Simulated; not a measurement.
# NaO2SnLiPd2, a composed functional: a self-consistent calculation at fixed positions

Program: an electronic-structure code (development build), plane waves with its own PAW datasets. The cell is a stack of two films. It was generated, and needn't be a real material.

## Input

Lengths are in Å, energies in eV and positions fractional. Keys for the starting density, mixing and convergence are left out.

```yaml
crystal:
  lattice:
    - [3.846211, 0.002734, 0.039195]
    - [1.925473, 3.403507, 0.040296]
    - [0.072285, 0.044076, 7.461801]
  atoms:
    - { symbol: Na, position: [0.074073, 0.097, 0.168855], spin: 0.0 }
    - { symbol: O, position: [0.375304, 0.382461, 0.246372], spin: 0.0 }
    - { symbol: O, position: [0.663913, 0.741172, 0.079811], spin: 0.0 }
    - { symbol: Sn, position: [0.611759, 0.135994, 0.731725], spin: 0.0 }
    - { symbol: Li, position: [0.944636, 0.497292, 0.418282], spin: 0.0 }
    - { symbol: Pd, position: [0.041069, 0.451039, 0.859264], spin: 1.0 }
    - { symbol: Pd, position: [0.285773, 0.820653, 0.601442], spin: 1.0 }
kpoints:
  mp_grid: { grid: [5, 5, 3], shift: [0.0, 0.0, 0.5] }
magnetization:
  spin_polarized: true
scf:
  occupations: { method: fermi_dirac }
hamiltonian:
  pseudopotentials: { kind: paw }
  xc:
    exchange: { pbe: { weight: 1.0, kappa: 1.166, mu: 0.1364 } }
    correlation: { pbe: { weight: 1.0, beta: 0.0363 } }
basis:
  ecutwfc: 420
```

## Result

- Free energy: -22622.0509 eV per cell, -3231.7216 eV per atom (its zero depends on the PAW datasets)
- Energy extrapolated to zero smearing: -22622.0050 eV per cell
- Valence electrons: 74
- k-points at the start of the run: 38
- Spin: collinear
- Total spin moment of the cell: about 1.0 μB

Electrons near each atom are the smooth valence density's integral over a sphere (radii in Å: Na 1.40, O 0.95, Sn 1.40, Li 1.40, Pd 1.40). The spheres may overlap, only waves up to 11 Å⁻¹ are summed, and the values aren't ionic charges. The spin moments are the program's own, from other spheres that don't overlap.

| Atom | Electrons | Spin moment, μB |
|---|---|---|
| Na 1 | 8.78 | 0.00 |
| O 2 | 5.40 | 0.46 |
| O 3 | 5.41 | 0.48 |
| Sn 4 | 13.13 | 0.00 |
| Li 5 | 3.01 | 0.00 |
| Pd 6 | 17.79 | 0.04 |
| Pd 7 | 17.63 | 0.00 |

Long-wave Fourier components of the smooth valence density, as its integral over the cell times exp(-iG·r), in electrons:

| h k l | d, Å | Re | Im |
|---|---|---|---|
| 0 0 1 | 7.460 | 2.73 | 18.0 |
| 0 0 2 | 3.730 | -13.3 | -10.8 |
| 0 1 0 | 3.402 | -0.80 | -1.67 |
| 1 1 0 | 3.350 | -5.01 | -4.25 |
| 1 0 0 | 3.346 | 4.80 | -11.7 |
| 0 1 1 | 3.109 | -9.55 | -8.90 |
| 1 1 1 | 3.083 | -20.6 | -4.01 |
| 0 1 -1 | 3.081 | -6.12 | -7.38 |
| 1 0 1 | 3.066 | 9.66 | 7.24 |
| 1 0 -1 | 3.040 | 8.97 | 8.70 |
| 1 1 -1 | 3.030 | -9.41 | 4.16 |
| 0 1 2 | 2.529 | 8.59 | -5.15 |
| 1 1 2 | 2.522 | -9.52 | -29.2 |
| 1 0 2 | 2.505 | -3.81 | 10.7 |

This state isn't known to be the ground state.
